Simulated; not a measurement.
# S2LiMo, a composed functional: a self-consistent calculation at fixed positions

Program: an electronic-structure code (development build), plane waves with its own PAW datasets. The cell is a known structure type with other elements put in, at an estimated volume. It was generated, and needn't be a real material.

## Input

Lengths are in Å, energies in eV and positions fractional. Keys for the starting density, mixing and convergence are left out.

```yaml
crystal:
  lattice:
    - [3.501467, 0.0, 0.0]
    - [-1.750734, 3.03236, 0.0]
    - [0.0, -2.021569, 5.806051]
  atoms:
    - { symbol: S, position: [0.2416, 0.4832, 0.7248], spin: 0.0 }
    - { symbol: S, position: [0.7584, 0.5168, 0.2752], spin: 0.0 }
    - { symbol: Li, position: [0.0, 0.0, 0.0], spin: 0.0 }
    - { symbol: Mo, position: [0.5, 0.0, 0.5], spin: 2.0 }
kpoints:
  mp_grid: { grid: [6, 6, 3], shift: [0, 0, 0] }
magnetization:
  spin_polarized: true
scf:
  occupations: { method: fermi_dirac, width: 0.0429 }
hamiltonian:
  pseudopotentials: { kind: paw }
  xc:
    exchange: pbe
    correlation: pbe
    exx: { coeff: 0.48, omega: 0.292 }
basis:
  ecutwfc: 420
```

## Result

- Free energy: -6974.8357 eV per cell, -1743.7089 eV per atom (its zero depends on the PAW datasets)
- Energy extrapolated to zero smearing: -6974.8357 eV per cell
- Valence electrons: 29
- k-points at the start of the run: 34
- Spin: collinear
- Total spin moment of the cell: about 3.0 μB

Electrons near each atom are the smooth valence density's integral over a sphere (radii in Å: S 1.32, Li 1.40, Mo 1.40). The spheres may overlap, only waves up to 11 Å⁻¹ are summed, and the values aren't ionic charges. The spin moments are the program's own, from other spheres that don't overlap.

| Atom | Electrons | Spin moment, μB |
|---|---|---|
| S 1 | 5.70 | 0.07 |
| S 2 | 5.70 | 0.07 |
| Li 3 | 2.74 | 0.00 |
| Mo 4 | 12.85 | 2.01 |

Long-wave Fourier components of the smooth valence density, as the integral over the cell of the density times exp(-iG·r), in electrons:

| h k l | d, Å | Re | Im |
|---|---|---|---|
| 0 0 1 | 5.806 | -10.7 | 0.00 |
| 0 1 -1 | 2.987 | -5.57 | 0.00 |
| 1 0 0 | 2.987 | -5.57 | 0.00 |
| 1 -1 0 | 2.987 | -5.57 | 0.00 |
| 0 0 2 | 2.903 | 4.49 | 0.00 |
| 0 1 0 | 2.864 | 4.19 | 0.00 |
| 1 0 -1 | 2.864 | 4.19 | 0.00 |
| 1 -1 1 | 2.864 | 4.19 | 0.00 |
| 0 1 -2 | 2.488 | 11.3 | 0.00 |
| 1 0 1 | 2.488 | 11.3 | 0.00 |
| 1 -1 -1 | 2.488 | 11.3 | 0.00 |
| 0 1 1 | 2.287 | -3.14 | 0.00 |
| 1 0 -2 | 2.287 | -3.14 | 0.00 |
| 1 -1 2 | 2.287 | -3.14 | 0.00 |

This state isn't known to be the ground state.
